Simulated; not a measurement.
# ICu2Mn, a composed functional: a self-consistent calculation at fixed positions

Program: an electronic-structure code (development build), plane waves with its own PAW datasets. The cell is a known structure type with other elements put in, then strained and with its atoms displaced. It was generated, and needn't be a real material.

## Input

Lengths are in Å, energies in eV and positions fractional. Keys for the starting density, mixing and convergence are left out.

```yaml
crystal:
  lattice:
    - [0.062303, 3.358126, 3.287693]
    - [3.507746, -0.031907, 3.381902]
    - [3.49811, 3.4427, -0.022271]
  atoms:
    - { symbol: I, position: [0.948895, 0.048433, 0.996571] }
    - { symbol: Cu, position: [0.266171, 0.260382, 0.215222] }
    - { symbol: Cu, position: [0.759157, 0.77335, 0.747662] }
    - { symbol: Mn, position: [0.519726, 0.516327, 0.483005] }
kpoints:
  mp_grid: { grid: [3, 3, 3], shift: [0, 0, 0] }
magnetization:
  spin_polarized: false
scf:
  occupations: { method: methfessel_paxton, width: 0.1303 }
hamiltonian:
  pseudopotentials: { kind: paw }
  xc:
    exchange: pbe
    correlation: pbe
    exx: [{ coeff: 0.334, omega: 0.513 }, { coeff: 0.048 }]
basis:
  ecutwfc: 420
```

## Result

The hybrid ran on the mesh above. Its free energy and density were then corrected to a 5×5×5 mesh, by adding the change that a PBE run showed between the two meshes.

- Free energy: -24658.5077 eV per cell, -6164.6269 eV per atom (its zero depends on the PAW datasets)
- Valence electrons: 70
- k-points at the start of the run: 14
- Spin: not polarised

Electrons near each atom are the smooth valence density's integral over a sphere (radii in Å: I 1.40, Cu 1.40, Mn 1.40). The spheres may overlap, only waves up to 11 Å⁻¹ are summed, and the values aren't ionic charges.

| Atom | Electrons |
|---|---|
| I 1 | 15.00 |
| Cu 2 | 18.31 |
| Cu 3 | 18.27 |
| Mn 4 | 13.86 |

Long-wave Fourier components of the smooth valence density, as its integral over the cell times exp(-iG·r), in electrons:

| h k l | d, Å | Re | Im |
|---|---|---|---|
| 0 1 0 | 3.991 | 1.13 | -2.58 |
| 0 0 1 | 3.975 | 3.65 | -0.62 |
| 1 1 1 | 3.938 | -3.52 | 2.16 |
| 1 0 0 | 3.844 | -0.99 | 5.29 |
| 0 1 1 | 3.471 | -8.72 | -3.42 |
| 1 0 1 | 3.414 | -9.15 | 2.41 |
| 1 1 0 | 3.344 | -8.41 | 3.36 |
| 1 1 2 | 2.454 | 43.0 | 1.60 |
| 1 2 1 | 2.434 | 42.2 | -8.65 |
| 0 1 -1 | 2.432 | 42.1 | -10.3 |
| 1 -1 0 | 2.415 | 41.6 | 5.22 |
| 1 0 -1 | 2.383 | 41.5 | -4.71 |
| 2 1 1 | 2.349 | 41.1 | -3.16 |
| 1 2 2 | 2.098 | 5.04 | -1.11 |

This state isn't known to be the ground state.
